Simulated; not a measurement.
# BiKAs6Cs2, RPBE: a self-consistent calculation at fixed positions

Program: an electronic-structure code (development build), plane waves with its own PAW datasets. The cell is a known structure type with other elements put in, then strained and with its atoms displaced. It was generated, and needn't be a real material.

## Input

Lengths are in Å, energies in eV and positions fractional. Keys for the starting density, mixing and convergence are left out.

```yaml
crystal:
  lattice:
    - [-0.044001, 5.29672, 5.264218]
    - [5.146751, -0.034766, 5.254983]
    - [5.010033, 5.150767, 0.101952]
  atoms:
    - { symbol: Bi, position: [0.011569, 0.98456, 0.999851] }
    - { symbol: K, position: [0.500818, 0.500919, 0.520842] }
    - { symbol: As, position: [0.76694, 0.233036, 0.236379] }
    - { symbol: As, position: [0.243607, 0.768555, 0.221832] }
    - { symbol: As, position: [0.251483, 0.754616, 0.758088] }
    - { symbol: As, position: [0.770084, 0.249853, 0.753183] }
    - { symbol: As, position: [0.229073, 0.234883, 0.774008] }
    - { symbol: As, position: [0.764815, 0.770154, 0.230735] }
    - { symbol: Cs, position: [0.266856, 0.24136, 0.242262] }
    - { symbol: Cs, position: [0.748713, 0.751826, 0.749494] }
kpoints:
  mp_grid: { grid: [3, 3, 3], shift: [0.0, 0.0, 0.0] }
magnetization:
  spin_polarized: false
scf:
  occupations: { method: fermi_dirac }
  lower_state_search: "off"
hamiltonian:
  pseudopotentials: { kind: paw }
  xc: rpbe
basis:
  ecutwfc: 420
```

## Result

- Free energy: -54476.0230 eV per cell, -5447.6023 eV per atom (its zero depends on the PAW datasets)
- Energy extrapolated to zero smearing: -54475.8471 eV per cell
- Valence electrons: 132
- k-points at the start of the run: 14
- Spin: not polarised

Electrons near each atom are the smooth valence density's integral over a sphere (radii in Å: Bi 1.40, K 1.40, As 1.40, Cs 1.40). The spheres may overlap, only waves up to 11 Å⁻¹ are summed, and the values aren't ionic charges.

| Atom | Electrons |
|---|---|
| Bi 1 | 13.55 |
| K 2 | 8.21 |
| As 3 | 13.91 |
| As 4 | 14.00 |
| As 5 | 14.06 |
| As 6 | 13.90 |
| As 7 | 13.95 |
| As 8 | 14.00 |
| Cs 9 | 6.74 |
| Cs 10 | 6.75 |

Long-wave Fourier components of the smooth valence density, as its integral over the cell times exp(-iG·r), in electrons:

| h k l | d, Å | Re | Im |
|---|---|---|---|
| 1 0 0 | 6.058 | 10.6 | -0.94 |
| 0 1 0 | 6.047 | 11.6 | 1.23 |
| 1 1 1 | 5.990 | 12.9 | 1.32 |
| 0 0 1 | 5.836 | 13.2 | 1.19 |
| 1 0 1 | 5.238 | 32.8 | -3.37 |
| 1 1 0 | 5.207 | 33.0 | -2.65 |
| 0 1 1 | 5.097 | 32.5 | -2.09 |
| 2 1 1 | 3.734 | 2.18 | -1.84 |
| 1 -1 0 | 3.719 | 1.60 | 0.44 |
| 1 2 1 | 3.677 | 1.65 | -1.58 |
| 0 1 -1 | 3.653 | 2.15 | 5.13 |
| 1 0 -1 | 3.609 | 1.56 | -2.34 |
| 1 1 2 | 3.590 | 1.44 | -3.29 |
| 2 0 1 | 3.194 | 0.64 | -0.52 |

This state isn't known to be the ground state.
